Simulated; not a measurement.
# C3OH3Cl, a composed functional: a self-consistent calculation at fixed positions

Program: an electronic-structure code (development build), plane waves with its own PAW datasets. The system is an isolated atom, molecule or cluster in a periodic box.

## Input

Lengths are in Å, energies in eV and positions fractional. Keys for the starting density, mixing and convergence are left out.

```yaml
crystal:
  lattice:
    - [11.234895, 0.0, 0.0]
    - [0.0, 11.868377, 0.0]
    - [0.0, 0.0, 12.43794]
  atoms:
    - { symbol: C, position: [0.475573768, 0.615689554, 0.596882171], spin: -1.0 }
    - { symbol: C, position: [0.540215896, 0.517180225, 0.554174018] }
    - { symbol: O, position: [0.553816899, 0.425345563, 0.637046089] }
    - { symbol: C, position: [0.555907123, 0.501898368, 0.457828566] }
    - { symbol: H, position: [0.386842935, 0.636817899, 0.568028681] }
    - { symbol: H, position: [0.486042245, 0.363182101, 0.619478885] }
    - { symbol: H, position: [0.613157065, 0.424257339, 0.438322382] }
    - { symbol: Cl, position: [0.54486487, 0.612927403, 0.362953911] }
kpoints:
  mp_grid: { grid: [1, 1, 1], shift: [0.0, 0.0, 0.0] }
magnetization:
  spin_polarized: true
scf:
  occupations: { method: fermi_dirac, width: 0.0705 }
  lower_state_search: "off"
hamiltonian:
  pseudopotentials: { kind: paw }
  xc: { exchange: r2scan, correlation: pbesol }
basis:
  ecutwfc: 500
```

## Result

- Free energy: -2456.1259 eV per cell, -307.0157 eV per atom (its zero depends on the PAW datasets)
- Valence electrons: 28
- Spin: collinear
- Total spin moment of the cell: about -2.0 μB

Electrons near each atom are the smooth valence density's integral over a sphere (radii in Å: C 1.06, O 0.95, H 0.66, Cl 1.28). The spheres may overlap, only waves up to 11 Å⁻¹ are summed, and the values aren't ionic charges. The spin moments are the program's own, from other spheres that don't overlap.

| Atom | Electrons | Spin moment, μB |
|---|---|---|
| C 1 | 3.90 | -0.35 |
| C 2 | 4.89 | 0.04 |
| O 3 | 5.79 | -0.03 |
| C 4 | 4.68 | -0.06 |
| H 5 | 0.86 | 0.00 |
| H 6 | 0.80 | 0.00 |
| H 7 | 0.79 | 0.00 |
| Cl 8 | 6.34 | -0.01 |

Long-wave Fourier components of the smooth valence density, as its integral over the cell times exp(-iG·r), in electrons:

| h k l | d, Å | Re | Im |
|---|---|---|---|
| 0 0 1 | 12.438 | -21.1 | 2.59 |
| 0 1 0 | 11.868 | -23.0 | 4.39 |
| 1 0 0 | 11.235 | -25.4 | 5.53 |
| 0 1 1 | 8.586 | 21.2 | -5.76 |
| 0 1 -1 | 8.586 | 13.9 | -0.84 |
| 1 0 1 | 8.337 | 19.8 | -6.59 |
| 1 0 -1 | 8.337 | 18.5 | -1.54 |
| 1 1 0 | 8.159 | 21.6 | -8.96 |
| 1 -1 0 | 8.159 | 20.3 | -0.96 |
| 1 1 1 | 6.822 | -20.3 | 10.9 |
| 1 1 -1 | 6.822 | -12.9 | 2.58 |
| 1 -1 1 | 6.822 | -12.3 | 1.32 |
| 1 -1 -1 | 6.822 | -18.4 | 0.11 |
| 0 0 2 | 6.219 | 6.27 | -4.20 |

This state isn't known to be the ground state.
